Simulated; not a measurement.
# Cu2Al2S4, PBE: a self-consistent calculation at fixed positions

Program: an electronic-structure code (development build), plane waves with its own PAW datasets. The cell is strained, with displaced atoms. It was generated, and needn't be a real material.

## Input

Lengths are in Å, energies in eV and positions fractional. Keys for the starting density, mixing and convergence are left out.

```yaml
crystal:
  lattice:
    - [0.000442, 5.224931, 0.201712]
    - [5.298513, 0.000442, -0.002522]
    - [2.651947, 2.415196, -5.191289]
  atoms:
    - { symbol: Cu, position: [0.980026, 0.074856, 0.018914], spin: 1, spin_axis: [-0.61469, 0.74844, -0.24897] }
    - { symbol: Cu, position: [0.725245, 0.238988, 0.498345], spin: 1, spin_axis: [0.92475, 0.08765, -0.37036] }
    - { symbol: Al, position: [0.49439, 0.537174, 0.984134] }
    - { symbol: Al, position: [0.278262, 0.776004, 0.478917] }
    - { symbol: S, position: [0.368149, 0.370561, 0.759038] }
    - { symbol: S, position: [0.589494, 0.057968, 0.226582] }
    - { symbol: S, position: [0.923258, 0.913302, 0.700785] }
    - { symbol: S, position: [0.163005, 0.683355, 0.240716] }
kpoints:
  mp_grid: { grid: [4, 4, 4], shift: [0.0, 0.5, 0.0] }
magnetization:
  noncollinear: true
  spin_orbit: false
scf:
  occupations: { method: fermi_dirac }
hamiltonian:
  pseudopotentials: { kind: paw }
  xc: pbe
basis:
  ecutwfc: 420
```

## Result

- Free energy: -17936.7121 eV per cell, -2242.0890 eV per atom (its zero depends on the PAW datasets)
- Energy extrapolated to zero smearing: -17936.7120 eV per cell
- Valence electrons: 68
- k-points at the start of the run: 32
- Spin: spinor wavefunctions, with every site's spin moment under 0.01 μB

Electrons near each atom are the smooth valence density's integral over a sphere (radii in Å: Cu 1.40, Al 1.40, S 1.32). The spheres may overlap, only waves up to 11 Å⁻¹ are summed, and the values aren't ionic charges.

| Atom | Electrons |
|---|---|
| Cu 1 | 19.04 |
| Cu 2 | 18.51 |
| Al 3 | 2.11 |
| Al 4 | 3.37 |
| S 5 | 5.60 |
| S 6 | 5.94 |
| S 7 | 5.49 |
| S 8 | 5.60 |

Long-wave Fourier components of the smooth valence density, as the integral over the cell of the density times exp(-iG·r), in electrons:

| h k l | d, Å | Re | Im |
|---|---|---|---|
| 0 0 1 | 5.279 | -0.41 | -2.49 |
| 1 0 0 | 4.822 | 12.0 | 14.7 |
| 0 1 1 | 4.737 | 13.9 | 3.55 |
| 0 1 0 | 4.734 | 18.1 | -21.1 |
| 1 0 1 | 4.540 | 16.3 | -13.7 |
| 1 1 1 | 3.717 | -2.79 | -9.14 |
| 1 -1 0 | 3.716 | -2.77 | 7.88 |
| 1 -1 -1 | 3.120 | 25.4 | -0.25 |
| 1 1 0 | 3.119 | 30.5 | 7.92 |
| 1 0 -1 | 3.025 | 15.2 | -12.2 |
| 1 1 2 | 2.966 | 27.9 | -13.5 |
| 1 -1 1 | 2.963 | 27.3 | 18.6 |
| 0 1 2 | 2.933 | 11.5 | -26.1 |
| 0 1 -1 | 2.930 | 9.64 | 9.72 |

This state isn't known to be the ground state.
